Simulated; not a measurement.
# S8Cr5Tl, r2SCAN: a self-consistent calculation at fixed positions

Program: an electronic-structure code (development build), plane waves with its own PAW datasets. The cell is a known structure type with other elements put in, at an estimated volume. It was generated, and needn't be a real material.

## Input

Lengths are in Å, energies in eV and positions fractional. Keys for the starting density, mixing and convergence are left out.

```yaml
crystal:
  lattice:
    - [0.0, 3.407321, 0.0]
    - [8.863377, -1.703661, 0.0]
    - [2.151072, 0.0, -8.199404]
  atoms:
    - { symbol: S, position: [0.9262, 0.8524, 0.6613] }
    - { symbol: S, position: [0.0738, 0.1476, 0.3387] }
    - { symbol: Cr, position: [0.7954, 0.5908, 0.8336] }
    - { symbol: Cr, position: [0.2046, 0.4092, 0.1664] }
    - { symbol: S, position: [0.6681, 0.3362, 0.007] }
    - { symbol: S, position: [0.3319, 0.6638, 0.993] }
    - { symbol: Cr, position: [0.1571, 0.3142, 0.5181] }
    - { symbol: Cr, position: [0.8429, 0.6858, 0.4819] }
    - { symbol: S, position: [0.585, 0.17, 0.6789] }
    - { symbol: S, position: [0.415, 0.83, 0.3211] }
    - { symbol: S, position: [0.2604, 0.5208, 0.6575] }
    - { symbol: S, position: [0.7396, 0.4792, 0.3425] }
    - { symbol: Cr, position: [0.5, 0.0, 0.5] }
    - { symbol: Tl, position: [0.0, 0.0, 0.0] }
kpoints:
  mp_grid: { grid: [5, 2, 3], shift: [0.5, 0.5, 0.0] }
magnetization:
  spin_polarized: false
scf:
  occupations: { method: fermi_dirac }
  lower_state_search: "off"
hamiltonian:
  pseudopotentials: { kind: paw }
  xc: r2scan
basis:
  ecutwfc: 500
```

## Result

- Free energy: -35624.7559 eV per cell, -2544.6254 eV per atom (its zero depends on the PAW datasets)
- Energy extrapolated to zero smearing: -35624.4361 eV per cell
- Valence electrons: 131
- k-points at the start of the run: 15
- Spin: not polarised

Electrons near each atom are the smooth valence density's integral over a sphere (radii in Å: S 1.32, Cr 1.40, Tl 1.40). The spheres may overlap, only waves up to 11 Å⁻¹ are summed, and the values aren't ionic charges.

| Atom | Electrons |
|---|---|
| S 1 | 5.49 |
| S 2 | 5.49 |
| Cr 3 | 13.52 |
| Cr 4 | 13.52 |
| S 5 | 5.40 |
| S 6 | 5.40 |
| Cr 7 | 13.50 |
| Cr 8 | 13.50 |
| S 9 | 5.41 |
| S 10 | 5.41 |
| S 11 | 5.48 |
| S 12 | 5.48 |
| Cr 13 | 13.59 |
| Tl 14 | 11.14 |

Long-wave Fourier components of the smooth valence density, as its integral over the cell times exp(-iG·r), in electrons:

| h k l | d, Å | Re | Im |
|---|---|---|---|
| 0 1 0 | 8.573 | -12.1 | 0.00 |
| 0 0 1 | 8.199 | -19.7 | 0.00 |
| 0 1 1 | 6.858 | -17.0 | 0.00 |
| 0 1 -1 | 5.293 | 1.82 | 0.00 |
| 0 2 0 | 4.287 | 11.5 | 0.00 |
| 0 2 1 | 4.270 | 30.5 | 0.00 |
| 0 1 2 | 4.129 | 1.14 | 0.00 |
| 0 0 2 | 4.100 | 26.8 | 0.00 |
| 0 2 -1 | 3.456 | -3.61 | 0.00 |
| 0 2 2 | 3.429 | 17.1 | 0.00 |
| 0 1 -2 | 3.380 | 27.2 | 0.00 |
| 1 0 0 | 3.342 | 11.0 | 0.00 |
| 1 -1 0 | 3.342 | 11.0 | 0.00 |
| 1 -1 -1 | 3.150 | -8.09 | 0.00 |

This state isn't known to be the ground state.
